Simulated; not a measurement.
# Co4Ta2Ga2, PBE: a self-consistent calculation at fixed positions

Program: an electronic-structure code (development build), plane waves with its own PAW datasets. The cell is a slab in vacuum. It was generated, and needn't be a real material.

## Input

Lengths are in Å, energies in eV and positions fractional. Keys for the starting density, mixing and convergence are left out.

```yaml
crystal:
  lattice:
    - [4.016836, 0.0, 0.0]
    - [1.849814, -3.408658, 0.0]
    - [0.0, 0.0, 17.577964]
  atoms:
    - { symbol: Co, position: [0.467826, 0.424805, 0.126492] }
    - { symbol: Co, position: [0.738747, 0.74474, 0.328234] }
    - { symbol: Co, position: [0.812068, 0.748554, 0.022667] }
    - { symbol: Co, position: [0.083278, 0.063531, 0.226097] }
    - { symbol: Ta, position: [0.710514, 0.805957, 0.177434] }
    - { symbol: Ta, position: [0.974264, 0.121924, 0.37688] }
    - { symbol: Ga, position: [0.080012, 0.108117, 0.08255] }
    - { symbol: Ga, position: [0.364999, 0.432123, 0.273913] }
kpoints:
  mp_grid: { grid: [5, 5, 1], shift: [0.5, 0.0, 0.0] }
magnetization:
  spin_polarized: false
scf:
  occupations: { method: fermi_dirac }
  lower_state_search: "off"
hamiltonian:
  pseudopotentials: { kind: paw }
  xc: pbe
basis:
  ecutwfc: 420
```

## Result

- Free energy: -47931.0662 eV per cell, -5991.3833 eV per atom (its zero depends on the PAW datasets)
- Energy extrapolated to zero smearing: -47930.9189 eV per cell
- Valence electrons: 120
- k-points at the start of the run: 13
- Spin: not polarised

Electrons near each atom are the smooth valence density's integral over a sphere (radii in Å: Co 1.39, Ta 1.40, Ga 1.40). The spheres may overlap, only waves up to 11 Å⁻¹ are summed, and the values aren't ionic charges.

| Atom | Electrons |
|---|---|
| Co 1 | 17.29 |
| Co 2 | 17.37 |
| Co 3 | 16.28 |
| Co 4 | 17.41 |
| Ta 5 | 11.70 |
| Ta 6 | 11.20 |
| Ga 7 | 12.53 |
| Ga 8 | 12.66 |

Long-wave Fourier components of the smooth valence density, as the integral over the cell of the density times exp(-iG·r), in electrons:

| h k l | d, Å | Re | Im |
|---|---|---|---|
| 0 0 1 | 17.578 | 28.8 | -85.2 |
| 0 0 2 | 8.789 | -21.8 | -16.7 |
| 0 0 3 | 5.859 | 13.7 | -8.46 |
| 0 0 4 | 4.394 | -3.86 | -19.0 |
| 1 0 0 | 3.530 | 10.3 | 13.2 |
| 0 0 5 | 3.516 | -1.64 | -0.25 |
| 1 0 1 | 3.461 | 3.36 | -1.04 |
| 1 0 -1 | 3.461 | -2.72 | 5.75 |
| 0 1 0 | 3.409 | 6.47 | 7.31 |
| 1 1 0 | 3.390 | -2.06 | -1.83 |
| 0 1 1 | 3.346 | -1.13 | -0.67 |
| 0 1 -1 | 3.346 | -1.14 | 7.93 |
| 1 1 1 | 3.329 | -4.53 | -0.20 |
| 1 1 -1 | 3.329 | 0.59 | 7.97 |

This state isn't known to be the ground state. Spin polarisation was switched off, and a magnetic state may lie much lower.
